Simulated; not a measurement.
# Mg3NF3IO3K, a composed functional: a self-consistent calculation at fixed positions

Program: an electronic-structure code (development build), plane waves with its own PAW datasets. The cell is a stack of two films. It was generated, and needn't be a real material.

## Input

Lengths are in Å, energies in eV and positions fractional. Keys for the starting density, mixing and convergence are left out.

```yaml
crystal:
  lattice:
    - [4.287617, -0.058806, -0.111098]
    - [0.089117, -4.452905, 0.060734]
    - [-0.238482, -0.132064, 9.668627]
  atoms:
    - { symbol: Mg, position: [0.429026, 0.767677, 0.319824] }
    - { symbol: Mg, position: [0.390454, 0.268426, 0.111527] }
    - { symbol: Mg, position: [0.944237, 0.776449, 0.101308] }
    - { symbol: "N", position: [0.43013, 0.780742, 0.108234] }
    - { symbol: F, position: [0.87034, 0.233742, 0.081575] }
    - { symbol: F, position: [0.930329, 0.778692, 0.317192] }
    - { symbol: F, position: [0.410476, 0.293188, 0.31023] }
    - { symbol: I, position: [0.669223, 0.586198, 0.802381] }
    - { symbol: O, position: [0.705235, 0.140962, 0.839039] }
    - { symbol: O, position: [0.300435, 0.607035, 0.847267] }
    - { symbol: O, position: [0.715382, 0.587202, 0.632528] }
    - { symbol: K, position: [0.214143, 0.054197, 0.556156] }
kpoints:
  mp_grid: { grid: [4, 4, 2], shift: [0.5, 0.5, 0.5] }
magnetization:
  spin_polarized: false
scf:
  occupations: { method: fermi_dirac }
  lower_state_search: "off"
hamiltonian:
  pseudopotentials: { kind: paw }
  xc: { exchange: r2scan, correlation: pbesol }
basis:
  ecutwfc: 500
```

## Result

- Free energy: -19400.1977 eV per cell, -1616.6831 eV per atom (its zero depends on the PAW datasets)
- Energy extrapolated to zero smearing: -19400.1977 eV per cell
- Valence electrons: 100
- k-points at the start of the run: 16
- Spin: not polarised

Electrons near each atom are the smooth valence density's integral over a sphere (radii in Å: Mg 1.40, N 1.02, F 0.96, I 1.40, O 0.95, K 1.40). The spheres may overlap, only waves up to 11 Å⁻¹ are summed, and the values aren't ionic charges.

| Atom | Electrons |
|---|---|
| Mg 1 | 9.19 |
| Mg 2 | 9.34 |
| Mg 3 | 9.29 |
| N 4 | 4.90 |
| F 5 | 6.78 |
| F 6 | 6.77 |
| F 7 | 6.78 |
| I 8 | 16.68 |
| O 9 | 5.63 |
| O 10 | 5.94 |
| O 11 | 5.95 |
| K 12 | 7.80 |

Long-wave Fourier components of the smooth valence density, as its integral over the cell times exp(-iG·r), in electrons:

| h k l | d, Å | Re | Im |
|---|---|---|---|
| 0 0 1 | 9.656 | 15.5 | -7.45 |
| 0 0 2 | 4.828 | -16.4 | -2.39 |
| 0 1 0 | 4.450 | -7.68 | 12.6 |
| 1 0 0 | 4.281 | -14.1 | 6.06 |
| 0 1 1 | 4.086 | -4.98 | -16.3 |
| 0 1 -1 | 3.998 | -4.93 | 9.29 |
| 1 0 -1 | 3.990 | 16.5 | 9.97 |
| 1 0 1 | 3.842 | -15.4 | 5.42 |
| 0 1 2 | 3.320 | 3.21 | -17.9 |
| 1 0 -2 | 3.288 | 14.7 | 3.01 |
| 0 1 -2 | 3.227 | 20.5 | -4.20 |
| 0 0 3 | 3.219 | -6.94 | -12.6 |
| 1 1 0 | 3.140 | 3.58 | -3.29 |
| 1 0 2 | 3.125 | 10.9 | -17.8 |

This state isn't known to be the ground state.
